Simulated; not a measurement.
# Tl4Se8Al4, a composed functional: a self-consistent calculation at fixed positions

Program: an electronic-structure code (development build), plane waves with its own PAW datasets. The cell is strained, with displaced atoms. It was generated, and needn't be a real material.

## Input

Lengths are in Å, energies in eV and positions fractional. Keys for the starting density, mixing and convergence are left out.

```yaml
crystal:
  lattice:
    - [0.005009, 8.133247, 6.334996]
    - [4.072854, -4.068226, 3.172778]
    - [4.068532, 4.06857, -3.166781]
  atoms:
    - { symbol: Tl, position: [0.062383, 0.146198, 0.942893] }
    - { symbol: Tl, position: [0.619242, 0.610499, 0.385185] }
    - { symbol: Tl, position: [0.394107, 0.346322, 0.657593] }
    - { symbol: Tl, position: [0.900038, 0.854536, 0.109654] }
    - { symbol: Se, position: [0.298183, 0.821982, 0.499876] }
    - { symbol: Se, position: [0.844907, 0.324111, 0.018292] }
    - { symbol: Se, position: [0.06794, 0.258441, 0.424069] }
    - { symbol: Se, position: [0.605455, 0.711899, 0.874356] }
    - { symbol: Se, position: [0.165317, 0.706913, 0.968428] }
    - { symbol: Se, position: [0.653356, 0.108834, 0.489382] }
    - { symbol: Se, position: [0.402525, 0.276442, 0.078713] }
    - { symbol: Se, position: [0.90042, 0.804383, 0.614773] }
    - { symbol: Al, position: [0.392432, 0.940515, 0.093088] }
    - { symbol: Al, position: [0.868081, 0.309676, 0.62508] }
    - { symbol: Al, position: [0.126942, 0.572893, 0.29632] }
    - { symbol: Al, position: [0.60749, 0.137324, 0.861507] }
kpoints:
  mp_grid: { grid: [2, 3, 3], shift: [0.5, 0.5, 0.0] }
magnetization:
  spin_polarized: false
scf:
  occupations: { method: fermi_dirac, width: 0.0629 }
  lower_state_search: "off"
hamiltonian:
  pseudopotentials: { kind: paw }
  xc: { exchange: { rpw86: 0.8, rpbe: 0.2 }, correlation: pbe }
basis:
  ecutwfc: 420
```

## Result

- Free energy: -92221.9924 eV per cell, -5763.8745 eV per atom (its zero depends on the PAW datasets)
- Energy extrapolated to zero smearing: -92221.9916 eV per cell
- Valence electrons: 192
- k-points at the start of the run: 9
- Spin: not polarised

Electrons near each atom are the smooth valence density's integral over a sphere (radii in Å: Tl 1.40, Se 1.40, Al 1.40). The spheres may overlap, only waves up to 11 Å⁻¹ are summed, and the values aren't ionic charges.

| Atom | Electrons |
|---|---|
| Tl 1 | 11.39 |
| Tl 2 | 11.19 |
| Tl 3 | 11.21 |
| Tl 4 | 11.29 |
| Se 5 | 14.90 |
| Se 6 | 15.03 |
| Se 7 | 15.19 |
| Se 8 | 14.86 |
| Se 9 | 14.99 |
| Se 10 | 15.04 |
| Se 11 | 15.14 |
| Se 12 | 14.84 |
| Al 13 | 2.03 |
| Al 14 | 2.04 |
| Al 15 | 2.05 |
| Al 16 | 2.00 |

Long-wave Fourier components of the smooth valence density, as its integral over the cell times exp(-iG·r), in electrons:

| h k l | d, Å | Re | Im |
|---|---|---|---|
| 1 0 0 | 9.996 | 7.00 | 3.95 |
| 0 1 0 | 6.317 | 4.84 | 0.46 |
| 0 0 1 | 6.311 | 4.12 | 5.36 |
| 1 0 1 | 5.755 | 10.2 | -6.17 |
| 1 -1 0 | 5.754 | 15.8 | 2.82 |
| 1 1 0 | 5.004 | 8.53 | 3.71 |
| 0 1 -1 | 5.001 | 2.01 | -5.00 |
| 2 0 0 | 4.998 | 7.26 | 0.18 |
| 1 0 -1 | 4.997 | 13.0 | 2.05 |
| 1 -1 1 | 4.987 | 5.35 | -1.54 |
| 2 0 1 | 4.253 | 5.57 | 9.64 |
| 2 -1 0 | 4.250 | -12.3 | 20.2 |
| 1 1 -1 | 4.090 | 11.2 | -2.85 |
| 0 1 1 | 4.071 | -25.9 | -3.22 |

This state isn't known to be the ground state.
